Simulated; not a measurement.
# W4Si2TiGa3, a composed functional +U: a self-consistent calculation at fixed positions

Program: an electronic-structure code (development build), plane waves with its own PAW datasets. The cell is a stack of two films. It was generated, and needn't be a real material.

## Input

Lengths are in Å, energies in eV and positions fractional. Keys for the starting density, mixing and convergence are left out.

```yaml
crystal:
  lattice:
    - [4.504734, -0.039784, -0.015302]
    - [1.711955, 3.591535, -0.008874]
    - [-0.034943, -0.008593, 10.401389]
  atoms:
    - { symbol: W, position: [0.587617, 0.877033, 0.225472] }
    - { symbol: W, position: [0.2028, 0.610654, 0.505404] }
    - { symbol: W, position: [0.282721, 0.558827, 0.058985] }
    - { symbol: W, position: [0.882099, 0.234271, 0.386169] }
    - { symbol: Si, position: [0.907422, 0.167694, 0.151376] }
    - { symbol: Si, position: [0.504794, 0.909322, 0.421395] }
    - { symbol: Ti, position: [0.993635, 0.09241, 0.674313] }
    - { symbol: Ga, position: [0.591498, 0.901835, 0.756846] }
    - { symbol: Ga, position: [0.805529, 0.222949, 0.941113] }
    - { symbol: Ga, position: [0.160911, 0.534712, 0.836499] }
kpoints:
  mp_grid: { grid: [5, 5, 2], shift: [0.0, 0.0, 0.0] }
magnetization:
  spin_polarized: false
scf:
  occupations: { method: gaussian, width: 0.0163 }
  lower_state_search: "off"
hamiltonian:
  pseudopotentials: { kind: paw }
  xc: { exchange: { b88: 0.26, slater: 0.74 }, correlation: lyp }
  hubbard:
    projectors: all-electron-ortho-atomic
    sites: [{ species: Ti, l: d, u_eff: 5.53 }]
basis:
  ecutwfc: 420
```

## Result

- Free energy: -55277.8617 eV per cell, -5527.7862 eV per atom (its zero depends on the PAW datasets)
- Energy extrapolated to zero smearing: -55277.8613 eV per cell
- Valence electrons: 115
- k-points at the start of the run: 26
- Spin: not polarised

Electrons near each atom are the smooth valence density's integral over a sphere (radii in Å: W 1.40, Si 1.40, Ti 1.40, Ga 1.40). The spheres may overlap, only waves up to 11 Å⁻¹ are summed, and the values aren't ionic charges.

| Atom | Electrons |
|---|---|
| W 1 | 12.88 |
| W 2 | 12.65 |
| W 3 | 12.51 |
| W 4 | 12.72 |
| Si 5 | 4.14 |
| Si 6 | 4.62 |
| Ti 7 | 11.05 |
| Ga 8 | 12.28 |
| Ga 9 | 12.46 |
| Ga 10 | 12.51 |

Eigenvalues of the Hubbard occupation matrices (for one spin):

- Ti 7 3d: 0.16 0.16 0.19 0.21 0.68

Long-wave Fourier components of the smooth valence density, as its integral over the cell times exp(-iG·r), in electrons:

| h k l | d, Å | Re | Im |
|---|---|---|---|
| 0 0 1 | 10.401 | 3.56 | 7.18 |
| 0 0 2 | 5.201 | -3.05 | 9.68 |
| 1 0 0 | 4.083 | 8.61 | 1.03 |
| 1 0 -1 | 3.808 | -11.5 | -7.17 |
| 1 0 1 | 3.794 | -1.64 | 10.3 |
| 0 1 0 | 3.607 | 1.57 | -0.59 |
| 1 1 0 | 3.546 | 9.78 | 9.00 |
| 0 0 3 | 3.467 | -4.17 | -9.81 |
| 0 1 -1 | 3.409 | -7.90 | -3.70 |
| 0 1 1 | 3.406 | -6.90 | -1.37 |
| 1 1 -1 | 3.363 | 7.87 | 9.00 |
| 1 1 1 | 3.350 | -6.59 | 7.04 |
| 1 0 -2 | 3.220 | 19.0 | -18.0 |
| 1 0 2 | 3.203 | 2.63 | -5.44 |

This state isn't known to be the ground state.
